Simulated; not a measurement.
# Ag2Cr2Se4, PBE: a self-consistent calculation at fixed positions

Program: an electronic-structure code (development build), plane waves with its own PAW datasets. The cell is strained, with displaced atoms. It was generated, and needn't be a real material.

## Input

Lengths are in Å, energies in eV and positions fractional. Keys for the starting density, mixing and convergence are left out.

```yaml
crystal:
  lattice:
    - [5.558035, 3.242311, -0.062912]
    - [-1.8353, 3.212211, 0.007391]
    - [-0.076249, -2.169094, 7.180028]
  atoms:
    - { symbol: Ag, position: [0.076256, 0.265783, 0.463612] }
    - { symbol: Ag, position: [0.592885, 0.710256, 0.442688] }
    - { symbol: Cr, position: [0.012158, 0.975506, 0.016451] }
    - { symbol: Cr, position: [0.486703, 0.437284, 0.986071] }
    - { symbol: Se, position: [0.159403, 0.379709, 0.804769] }
    - { symbol: Se, position: [0.633587, 0.856642, 0.779264] }
    - { symbol: Se, position: [0.368787, 0.103195, 0.215508] }
    - { symbol: Se, position: [0.852814, 0.594704, 0.141318] }
kpoints:
  mp_grid: { grid: [3, 5, 3], shift: [0.5, 0.5, 0.0] }
magnetization:
  spin_polarized: false
scf:
  occupations: { method: fermi_dirac }
  lower_state_search: "off"
hamiltonian:
  pseudopotentials: { kind: paw }
  xc: pbe
basis:
  ecutwfc: 420
```

## Result

- Free energy: -43812.6352 eV per cell, -5476.5794 eV per atom (its zero depends on the PAW datasets)
- Energy extrapolated to zero smearing: -43812.4592 eV per cell
- Valence electrons: 130
- k-points at the start of the run: 23
- Spin: not polarised

Electrons near each atom are the smooth valence density's integral over a sphere (radii in Å: Ag 1.40, Cr 1.40, Se 1.40). The spheres may overlap, only waves up to 11 Å⁻¹ are summed, and the values aren't ionic charges.

| Atom | Electrons |
|---|---|
| Ag 1 | 17.94 |
| Ag 2 | 18.02 |
| Cr 3 | 13.42 |
| Cr 4 | 13.35 |
| Se 5 | 15.14 |
| Se 6 | 15.02 |
| Se 7 | 15.08 |
| Se 8 | 15.23 |

Long-wave Fourier components of the smooth valence density, as its integral over the cell times exp(-iG·r), in electrons:

| h k l | d, Å | Re | Im |
|---|---|---|---|
| 0 0 1 | 7.172 | 12.4 | -7.72 |
| 1 0 0 | 6.345 | -2.07 | -0.94 |
| 1 0 -1 | 5.202 | 1.77 | -0.11 |
| 1 0 1 | 4.402 | 3.46 | -0.35 |
| 0 0 2 | 3.586 | 9.70 | 10.3 |
| 0 1 0 | 3.586 | -5.86 | -2.10 |
| 0 1 -1 | 3.579 | 0.67 | 3.04 |
| 1 0 -2 | 3.372 | 3.96 | 12.2 |
| 1 1 -1 | 3.187 | 28.3 | 25.0 |
| 2 0 0 | 3.172 | 21.9 | -22.0 |
| 1 -1 0 | 3.166 | 35.5 | 15.5 |
| 2 0 -1 | 3.099 | -29.6 | 31.2 |
| 1 1 0 | 3.079 | -36.4 | -21.2 |
| 1 -1 1 | 3.051 | -29.1 | -27.7 |

This state isn't known to be the ground state.
